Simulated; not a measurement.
# Si2Co2Y, a composed functional: a self-consistent calculation at fixed positions

Program: an electronic-structure code (development build), plane waves with its own PAW datasets. The cell is a known structure type with other elements put in, then strained and with its atoms displaced. It was generated, and needn't be a real material.

## Input

Lengths are in Å, energies in eV and positions fractional. Keys for the starting density, mixing and convergence are left out.

```yaml
crystal:
  lattice:
    - [-0.005421, 3.916506, -0.049832]
    - [3.850854, -0.005421, -0.03044]
    - [1.95943, 2.015645, -4.741845]
  atoms:
    - { symbol: Si, position: [0.381327, 0.349719, 0.224671] }
    - { symbol: Si, position: [0.593946, 0.66528, 0.720311] }
    - { symbol: Co, position: [0.709443, 0.242577, 0.508687] }
    - { symbol: Co, position: [0.22976, 0.807339, 0.489699] }
    - { symbol: "Y", position: [0.014739, 0.016569, 0.004747] }
kpoints:
  mp_grid: { grid: [5, 5, 4], shift: [0.5, 0.5, 0.5] }
magnetization:
  spin_polarized: false
scf:
  occupations: { method: fermi_dirac, width: 0.037 }
  lower_state_search: "off"
hamiltonian:
  pseudopotentials: { kind: paw }
  xc: { exchange: rpbe, correlation: vwn5 }
basis:
  ecutwfc: 420
```

## Result

- Free energy: -15528.6541 eV per cell, -3105.7308 eV per atom (its zero depends on the PAW datasets)
- Energy extrapolated to zero smearing: -15528.6447 eV per cell
- Valence electrons: 53
- k-points at the start of the run: 50
- Spin: not polarised

Electrons near each atom are the smooth valence density's integral over a sphere (radii in Å: Si 1.40, Co 1.39, Y 1.40). The spheres may overlap, only waves up to 11 Å⁻¹ are summed, and the values aren't ionic charges.

| Atom | Electrons |
|---|---|
| Si 1 | 4.19 |
| Si 2 | 4.30 |
| Co 3 | 17.30 |
| Co 4 | 17.38 |
| Y 5 | 9.04 |

Long-wave Fourier components of the smooth valence density, as its integral over the cell times exp(-iG·r), in electrons:

| h k l | d, Å | Re | Im |
|---|---|---|---|
| 0 0 1 | 4.700 | -22.1 | -0.39 |
| 1 0 1 | 3.648 | 4.47 | -1.33 |
| 0 1 1 | 3.583 | -0.45 | -0.63 |
| 1 0 0 | 3.582 | 1.91 | -1.17 |
| 0 1 0 | 3.544 | 9.98 | -1.45 |
| 1 -1 0 | 2.750 | -16.2 | -7.95 |
| 1 1 1 | 2.741 | -17.4 | -1.61 |
| 1 0 2 | 2.478 | 6.17 | -0.01 |
| 0 1 2 | 2.449 | 6.41 | -0.75 |
| 1 0 -1 | 2.417 | 7.29 | 0.21 |
| 0 1 -1 | 2.412 | -1.01 | 0.48 |
| 1 1 2 | 2.398 | 25.7 | 0.03 |
| 1 -1 1 | 2.380 | 23.8 | 7.32 |
| 1 -1 -1 | 2.366 | 24.7 | 7.50 |

This state isn't known to be the ground state.
